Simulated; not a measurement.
# Rb2P2O8H4, r2SCAN: a self-consistent calculation at fixed positions

Program: an electronic-structure code (development build), plane waves with its own PAW datasets. The cell is a known structure type with other elements put in, at an estimated volume, with no exact symmetry. It was generated, and needn't be a real material.

## Input

Lengths are in Å, energies in eV and positions fractional. Keys for the starting density, mixing and convergence are left out.

```yaml
crystal:
  lattice:
    - [-0.03847064, 5.15126075, 3.39435421]
    - [-0.0870715, -5.13144503, 3.36437262]
    - [5.20876862, 0.01460205, -3.47515722]
  atoms:
    - { symbol: Rb, position: [0.507178, 0.518496, 0.999097] }
    - { symbol: Rb, position: [0.263932, 0.762082, 0.500698] }
    - { symbol: P, position: [0.002767, 0.005082, 0.00623] }
    - { symbol: P, position: [0.747235, 0.248171, 0.502867] }
    - { symbol: O, position: [0.273763, 0.212392, 0.231626] }
    - { symbol: O, position: [0.972183, 0.041792, 0.771254] }
    - { symbol: O, position: [0.804356, 0.227917, 0.266854] }
    - { symbol: O, position: [0.973465, 0.518796, 0.737621] }
    - { symbol: O, position: [0.965996, 0.728871, 0.934152] }
    - { symbol: O, position: [0.804909, 0.035936, 0.069928] }
    - { symbol: O, position: [0.775892, 0.043836, 0.563465] }
    - { symbol: O, position: [0.465301, 0.199341, 0.425899] }
    - { symbol: H, position: [0.292646, 0.363045, 0.37019] }
    - { symbol: H, position: [0.983496, 0.917249, 0.626742] }
    - { symbol: H, position: [0.640945, 0.220855, 0.112839] }
    - { symbol: H, position: [0.105689, 0.534336, 0.864372] }
kpoints:
  mp_grid: { grid: [4, 4, 4], shift: [0.0, 0.5, 0.5] }
magnetization:
  spin_polarized: false
scf:
  occupations: { method: fermi_dirac }
  lower_state_search: "off"
hamiltonian:
  pseudopotentials: { kind: paw }
  xc: r2scan
basis:
  ecutwfc: 500
```

## Result

- Free energy: -12660.3967 eV per cell, -791.2748 eV per atom (its zero depends on the PAW datasets)
- Energy extrapolated to zero smearing: -12660.3267 eV per cell
- Valence electrons: 80
- k-points at the start of the run: 32
- Spin: not polarised

Electrons near each atom are the smooth valence density's integral over a sphere (radii in Å: Rb 1.40, P 1.39, O 0.95, H 0.66). The spheres may overlap, only waves up to 11 Å⁻¹ are summed, and the values aren't ionic charges.

| Atom | Electrons |
|---|---|
| Rb 1 | 7.52 |
| Rb 2 | 7.52 |
| P 3 | 11.14 |
| P 4 | 10.37 |
| O 5 | 6.37 |
| O 6 | 6.24 |
| O 7 | 6.14 |
| O 8 | 6.38 |
| O 9 | 6.12 |
| O 10 | 6.26 |
| O 11 | 6.17 |
| O 12 | 6.13 |
| H 13 | 1.03 |
| H 14 | 0.92 |
| H 15 | 0.75 |
| H 16 | 1.28 |

Long-wave Fourier components of the smooth valence density, as the integral over the cell of the density times exp(-iG·r), in electrons:

| h k l | d, Å | Re | Im |
|---|---|---|---|
| 0 0 1 | 5.143 | 0.42 | -0.33 |
| 1 -1 0 | 5.141 | -0.18 | 1.63 |
| 0 1 -1 | 5.016 | 10.1 | 10.2 |
| 1 0 -1 | 5.015 | 10.5 | -10.2 |
| 1 0 0 | 4.907 | 11.1 | 8.69 |
| 0 1 0 | 4.865 | 10.4 | -10.6 |
| 1 -1 1 | 3.654 | 17.2 | -0.86 |
| 1 -1 -1 | 3.619 | 17.7 | 0.66 |
| 1 1 -1 | 3.378 | 1.68 | -0.20 |
| 0 1 -2 | 2.977 | 4.22 | 16.2 |
| 1 0 -2 | 2.967 | -16.1 | 3.68 |
| 1 -2 1 | 2.944 | -12.4 | 3.55 |
| 2 -1 -1 | 2.943 | 3.64 | -13.3 |
| 2 -1 0 | 2.930 | -14.6 | -1.83 |

This state isn't known to be the ground state.
